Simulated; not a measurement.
# S8Lu4Cd2, r2SCAN: a self-consistent calculation at fixed positions

Program: an electronic-structure code (development build), plane waves with its own PAW datasets. The cell is strained, with displaced atoms. It was generated, and needn't be a real material.

## Input

Lengths are in Å, energies in eV and positions fractional. Keys for the starting density, mixing and convergence are left out.

```yaml
crystal:
  lattice:
    - [-0.094668, 5.387917, 5.311859]
    - [5.584763, -0.038138, 5.255328]
    - [5.59482, 5.341444, -0.048195]
  atoms:
    - { symbol: S, position: [0.364068, 0.385666, 0.367635] }
    - { symbol: S, position: [0.372543, 0.867539, 0.890617] }
    - { symbol: S, position: [0.367888, 0.388282, 0.85763] }
    - { symbol: S, position: [0.873843, 0.388976, 0.877563] }
    - { symbol: S, position: [0.873689, 0.375026, 0.375091] }
    - { symbol: S, position: [0.873753, 0.885037, 0.866293] }
    - { symbol: S, position: [0.374935, 0.866803, 0.365989] }
    - { symbol: S, position: [0.872315, 0.877897, 0.383982] }
    - { symbol: Lu, position: [0.63259, 0.61066, 0.631747] }
    - { symbol: Lu, position: [0.12691, 0.615597, 0.643518] }
    - { symbol: Lu, position: [0.642099, 0.621216, 0.115066] }
    - { symbol: Lu, position: [0.617027, 0.148674, 0.622086] }
    - { symbol: Cd, position: [0.994631, 0.994594, 0.008302] }
    - { symbol: Cd, position: [0.245263, 0.245861, 0.248332] }
kpoints:
  mp_grid: { grid: [3, 3, 3], shift: [0.0, 0.5, 0.0] }
magnetization:
  spin_polarized: false
scf:
  occupations: { method: fermi_dirac }
  lower_state_search: "off"
hamiltonian:
  pseudopotentials: { kind: paw }
  xc: r2scan
basis:
  ecutwfc: 500
```

## Result

- Free energy: -82782.6903 eV per cell, -5913.0493 eV per atom (its zero depends on the PAW datasets)
- Energy extrapolated to zero smearing: -82782.6903 eV per cell
- Valence electrons: 188
- k-points at the start of the run: 14
- Spin: not polarised

Electrons near each atom are the smooth valence density's integral over a sphere (radii in Å: S 1.32, Lu 1.40, Cd 1.40). The spheres may overlap, only waves up to 11 Å⁻¹ are summed, and the values aren't ionic charges.

| Atom | Electrons |
|---|---|
| S 1 | 5.48 |
| S 2 | 5.45 |
| S 3 | 5.60 |
| S 4 | 5.56 |
| S 5 | 5.55 |
| S 6 | 5.54 |
| S 7 | 5.47 |
| S 8 | 5.47 |
| Lu 9 | 22.81 |
| Lu 10 | 22.92 |
| Lu 11 | 22.87 |
| Lu 12 | 22.82 |
| Cd 13 | 18.98 |
| Cd 14 | 18.97 |

Long-wave Fourier components of the smooth valence density, as its integral over the cell times exp(-iG·r), in electrons:

| h k l | d, Å | Re | Im |
|---|---|---|---|
| 1 0 0 | 6.353 | -11.3 | 15.3 |
| 0 0 1 | 6.283 | -10.3 | 15.8 |
| 0 1 0 | 6.267 | -19.2 | 10.4 |
| 1 1 1 | 6.211 | -18.6 | -11.9 |
| 0 1 1 | 5.636 | 0.94 | -1.07 |
| 1 0 1 | 5.383 | 2.40 | -0.98 |
| 1 1 0 | 5.307 | 0.86 | 0.20 |
| 1 -1 0 | 3.923 | 30.9 | -6.34 |
| 1 0 -1 | 3.901 | 31.1 | 2.70 |
| 1 1 2 | 3.863 | 30.3 | -5.28 |
| 1 2 1 | 3.827 | 31.2 | 4.85 |
| 2 1 1 | 3.782 | 30.2 | 1.54 |
| 0 1 -1 | 3.777 | 30.1 | 12.0 |
| 1 -1 -1 | 3.398 | 37.5 | 41.4 |

This state isn't known to be the ground state.
